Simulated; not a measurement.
# Sn3Gd, a composed functional: a self-consistent calculation at fixed positions

Program: an electronic-structure code (development build), plane waves with its own PAW datasets. The cell matches entry 1523859 of the Crystallography Open Database, at 0.981 times its volume per atom.

## Input

Lengths are in Å, energies in eV and positions fractional. Keys for the starting density, mixing and convergence are left out.

```yaml
crystal:
  lattice:
    - [4.63943173, 0.0, 0.0]
    - [0.0, 4.63943173, 0.0]
    - [0.0, 0.0, 4.63943173]
  atoms:
    - { symbol: Sn, position: [0.0, 0.5, 0.5] }
    - { symbol: Sn, position: [0.5, 0.0, 0.5] }
    - { symbol: Sn, position: [0.5, 0.5, 0.0] }
    - { symbol: Gd, position: [0.0, 0.0, 0.0] }
kpoints:
  mp_grid: { grid: [4, 4, 4], shift: [0.0, 0.0, 0.0] }
magnetization:
  spin_polarized: false
scf:
  occupations: { method: fermi_dirac, width: 0.0473 }
  lower_state_search: standard
hamiltonian:
  pseudopotentials: { kind: paw }
  xc: { exchange: r2scan, correlation: pbesol }
basis:
  ecutwfc: 500
```

## Result

- Free energy: -27494.6648 eV per cell, -6873.6662 eV per atom (its zero depends on the PAW datasets)
- Energy extrapolated to zero smearing: -27494.6556 eV per cell
- Valence electrons: 60
- k-points at the start of the run: 36 (the crystal's symmetry wasn't imposed)
- Spin: not polarised

Electrons near each atom are the smooth valence density's integral over a sphere (radii in Å: Sn 1.40, Gd 1.40). The spheres may overlap, only waves up to 11 Å⁻¹ are summed, and the values aren't ionic charges.

| Atom | Electrons |
|---|---|
| Sn 1 | 12.25 |
| Sn 2 | 12.25 |
| Sn 3 | 12.25 |
| Gd 4 | 15.92 |

Long-wave Fourier components of the smooth valence density, as its integral over the cell times exp(-iG·r), in electrons:

| h k l | d, Å | Re | Im |
|---|---|---|---|
| 0 0 1 | 4.639 | 3.09 | 0.00 |
| 0 1 0 | 4.639 | 3.09 | 0.00 |
| 1 0 0 | 4.639 | 3.09 | 0.00 |
| 0 1 1 | 3.281 | 2.49 | 0.00 |
| 0 1 -1 | 3.281 | 2.48 | 0.00 |
| 1 0 1 | 3.281 | 2.49 | 0.00 |
| 1 0 -1 | 3.281 | 2.48 | 0.00 |
| 1 1 0 | 3.281 | 2.49 | 0.00 |
| 1 -1 0 | 3.281 | 2.48 | 0.00 |
| 1 1 1 | 2.679 | 31.5 | 0.00 |
| 1 1 -1 | 2.679 | 31.5 | 0.00 |
| 1 -1 1 | 2.679 | 31.5 | 0.00 |
| 1 -1 -1 | 2.679 | 31.5 | 0.00 |
| 0 0 2 | 2.320 | 26.9 | 0.00 |

This state isn't known to be the ground state.
